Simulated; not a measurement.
# As2Te2I2, r2SCAN: a self-consistent calculation at fixed positions

Program: an electronic-structure code (development build), plane waves with its own PAW datasets. The cell is a known structure type with other elements put in, at an estimated volume, with no exact symmetry. It was generated, and needn't be a real material.

## Input

Lengths are in Å, energies in eV and positions fractional. Keys for the starting density, mixing and convergence are left out.

```yaml
crystal:
  lattice:
    - [7.64821386, 0.01187004, 0.0171196]
    - [0.43159136, 6.02892996, 3.98525659]
    - [-1.18303438, -1.02759309, 3.9805534]
  atoms:
    - { symbol: As, position: [0.720221, 0.504823, 0.629252] }
    - { symbol: As, position: [0.241179, 0.479222, 0.371449] }
    - { symbol: Te, position: [0.134944, 0.250233, 0.984924] }
    - { symbol: Te, position: [0.921084, 0.73466, 0.136288] }
    - { symbol: I, position: [0.649313, 0.222769, 0.219681] }
    - { symbol: I, position: [0.31159, 0.780805, 0.783208] }
kpoints:
  mp_grid: { grid: [3, 3, 5], shift: [0.5, 0.5, 0.5] }
magnetization:
  spin_polarized: false
scf:
  occupations: { method: gaussian, width: 0.021 }
  lower_state_search: "off"
hamiltonian:
  pseudopotentials: { kind: paw }
  xc: r2scan
basis:
  ecutwfc: 500
```

## Result

- Free energy: -38774.0833 eV per cell, -6462.3472 eV per atom (its zero depends on the PAW datasets)
- Energy extrapolated to zero smearing: -38774.0833 eV per cell
- Valence electrons: 96
- k-points at the start of the run: 23
- Spin: not polarised

Electrons near each atom are the smooth valence density's integral over a sphere (radii in Å: As 1.40, Te 1.40, I 1.40). The spheres may overlap, only waves up to 11 Å⁻¹ are summed, and the values aren't ionic charges.

| Atom | Electrons |
|---|---|
| As 1 | 13.46 |
| As 2 | 13.74 |
| Te 3 | 13.94 |
| Te 4 | 13.92 |
| I 5 | 15.01 |
| I 6 | 15.04 |

Long-wave Fourier components of the smooth valence density, as its integral over the cell times exp(-iG·r), in electrons:

| h k l | d, Å | Re | Im |
|---|---|---|---|
| 1 0 0 | 7.263 | 5.44 | -6.00 |
| 0 1 0 | 6.831 | -22.9 | -1.42 |
| 1 1 0 | 5.416 | 4.07 | 4.58 |
| 1 -1 0 | 4.629 | -7.41 | -6.29 |
| 0 1 1 | 3.983 | 0.50 | -1.95 |
| 1 0 -1 | 3.974 | 3.43 | 1.00 |
| 0 0 1 | 3.889 | 7.70 | -7.43 |
| 1 -1 -1 | 3.878 | 4.28 | 2.19 |
| 2 0 0 | 3.632 | -28.5 | -9.78 |
| 2 1 0 | 3.437 | -19.3 | 7.43 |
| 0 2 0 | 3.416 | -20.3 | 0.67 |
| 1 2 0 | 3.296 | 4.29 | 3.21 |
| 1 1 1 | 3.203 | 27.3 | 6.46 |
| 2 0 -1 | 3.188 | 22.1 | 6.69 |

This state isn't known to be the ground state.
